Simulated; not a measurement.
# Rh3Nb, PBE0: a self-consistent calculation at fixed positions

Program: an electronic-structure code (development build), plane waves with its own PAW datasets. The cell is a known structure type with other elements put in, then strained and with its atoms displaced. It was generated, and needn't be a real material.

## Input

Lengths are in Å, energies in eV and positions fractional. Keys for the starting density, mixing and convergence are left out.

```yaml
crystal:
  lattice:
    - [3.805156, -0.05767, -0.054096]
    - [-0.05767, 3.676806, -0.060823]
    - [-0.054096, -0.060823, 3.996423]
  atoms:
    - { symbol: Rh, position: [0.944643, 0.502367, 0.465651], spin: 1.0 }
    - { symbol: Rh, position: [0.465458, 0.00997, 0.512249], spin: 1.0 }
    - { symbol: Rh, position: [0.510534, 0.549969, 0.938293], spin: 1.0 }
    - { symbol: Nb, position: [0.006193, 0.926474, 0.03023], spin: 1.0 }
kpoints:
  mp_grid: { grid: [5, 5, 5], shift: [0, 0, 0] }
magnetization:
  spin_polarized: true
scf:
  occupations: { method: fermi_dirac }
hamiltonian:
  pseudopotentials: { kind: paw }
  xc: pbe0
basis:
  ecutwfc: 420
```

## Result

- Free energy: -23767.2947 eV per cell, -5941.8237 eV per atom (its zero depends on the PAW datasets)
- Energy extrapolated to zero smearing: -23767.2854 eV per cell
- Valence electrons: 64
- k-points at the start of the run: 63
- Spin: collinear
- Total spin moment of the cell: about 0.4 μB

Electrons near each atom are the smooth valence density's integral over a sphere (radii in Å: Rh 1.40, Nb 1.40). The spheres may overlap, only waves up to 11 Å⁻¹ are summed, and the values aren't ionic charges. The spin moments are the program's own, from other spheres that don't overlap.

| Atom | Electrons | Spin moment, μB |
|---|---|---|
| Rh 1 | 16.77 | 0.18 |
| Rh 2 | 16.71 | 0.14 |
| Rh 3 | 16.90 | 0.17 |
| Nb 4 | 11.79 | -0.04 |

Long-wave Fourier components of the smooth valence density, as its integral over the cell times exp(-iG·r), in electrons:

| h k l | d, Å | Re | Im |
|---|---|---|---|
| 0 0 1 | 3.994 | -5.06 | 1.43 |
| 1 0 0 | 3.803 | -4.67 | 2.07 |
| 0 1 0 | 3.674 | -4.48 | 6.96 |
| 1 0 -1 | 2.794 | -3.30 | 6.99 |
| 0 1 -1 | 2.749 | -3.02 | 7.72 |
| 1 0 1 | 2.716 | -2.08 | -8.31 |
| 1 -1 0 | 2.685 | -3.83 | -6.61 |
| 0 1 1 | 2.661 | -4.10 | 4.18 |
| 1 1 0 | 2.602 | -4.32 | -5.66 |
| 1 -1 1 | 2.232 | 23.8 | 7.61 |
| 1 -1 -1 | 2.224 | 26.8 | 1.39 |
| 1 1 -1 | 2.224 | 24.3 | -0.16 |
| 1 1 1 | 2.139 | 24.9 | 5.38 |
| 0 0 2 | 1.997 | 20.7 | 5.07 |

This state isn't known to be the ground state.
